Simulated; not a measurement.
# La4Sb4Te4, PBE: a self-consistent calculation at fixed positions

Program: an electronic-structure code (development build), plane waves with its own PAW datasets. The cell is a known structure type with other elements put in, at an estimated volume. It was generated, and needn't be a real material.

## Input

Lengths are in Å, energies in eV and positions fractional. Keys for the starting density, mixing and convergence are left out.

```yaml
crystal:
  lattice:
    - [8.06391, 0.0, 0.0]
    - [0.0, 4.293774, 0.0]
    - [0.0, 0.0, 10.598844]
  atoms:
    - { symbol: La, position: [0.22219, 0.25, 0.34357] }
    - { symbol: La, position: [0.27781, 0.75, 0.84357] }
    - { symbol: La, position: [0.72219, 0.25, 0.15643] }
    - { symbol: La, position: [0.77781, 0.75, 0.65643] }
    - { symbol: Sb, position: [0.08944, 0.25, 0.03845] }
    - { symbol: Sb, position: [0.41056, 0.75, 0.53845] }
    - { symbol: Sb, position: [0.58944, 0.25, 0.46155] }
    - { symbol: Sb, position: [0.91056, 0.75, 0.96155] }
    - { symbol: Te, position: [0.09344, 0.25, 0.65021] }
    - { symbol: Te, position: [0.40656, 0.75, 0.15021] }
    - { symbol: Te, position: [0.59344, 0.25, 0.84979] }
    - { symbol: Te, position: [0.90656, 0.75, 0.34979] }
kpoints:
  mp_grid: { grid: [3, 4, 2], shift: [0.0, 0.0, 0.5] }
magnetization:
  spin_polarized: false
scf:
  occupations: { method: fermi_dirac }
  lower_state_search: "off"
hamiltonian:
  pseudopotentials: { kind: paw }
  xc: pbe
basis:
  ecutwfc: 420
```

## Result

- Free energy: -78872.3800 eV per cell, -6572.6983 eV per atom (its zero depends on the PAW datasets)
- Energy extrapolated to zero smearing: -78872.3524 eV per cell
- Valence electrons: 168
- k-points at the start of the run: 6
- Spin: not polarised

Electrons near each atom are the smooth valence density's integral over a sphere (radii in Å: La 1.40, Sb 1.40, Te 1.40). The spheres may overlap, only waves up to 11 Å⁻¹ are summed, and the values aren't ionic charges.

| Atom | Electrons |
|---|---|
| La 1 | 8.19 |
| La 2 | 8.19 |
| La 3 | 8.19 |
| La 4 | 8.19 |
| Sb 5 | 13.27 |
| Sb 6 | 13.27 |
| Sb 7 | 13.27 |
| Sb 8 | 13.27 |
| Te 9 | 14.17 |
| Te 10 | 14.17 |
| Te 11 | 14.17 |
| Te 12 | 14.17 |

Long-wave Fourier components of the smooth valence density, as its integral over the cell times exp(-iG·r), in electrons:

| h k l | d, Å | Re | Im |
|---|---|---|---|
| 1 0 1 | 6.418 | 12.3 | 0.00 |
| 1 0 -1 | 6.418 | 12.3 | 0.00 |
| 0 0 2 | 5.299 | 15.5 | 0.00 |
| 1 0 2 | 4.429 | -13.3 | 0.00 |
| 1 0 -2 | 4.429 | 13.3 | 0.00 |
| 2 0 0 | 4.032 | 14.5 | 0.00 |
| 0 1 1 | 3.980 | 7.56 | 0.00 |
| 0 1 -1 | 3.980 | -7.56 | 0.00 |
| 2 0 1 | 3.768 | 18.3 | 0.00 |
| 2 0 -1 | 3.768 | -18.3 | 0.00 |
| 1 1 1 | 3.569 | 4.19 | 0.00 |
| 1 1 -1 | 3.569 | 4.19 | 0.00 |
| 1 -1 1 | 3.569 | -4.19 | 0.00 |
| 1 -1 -1 | 3.569 | -4.19 | 0.00 |

This state isn't known to be the ground state.
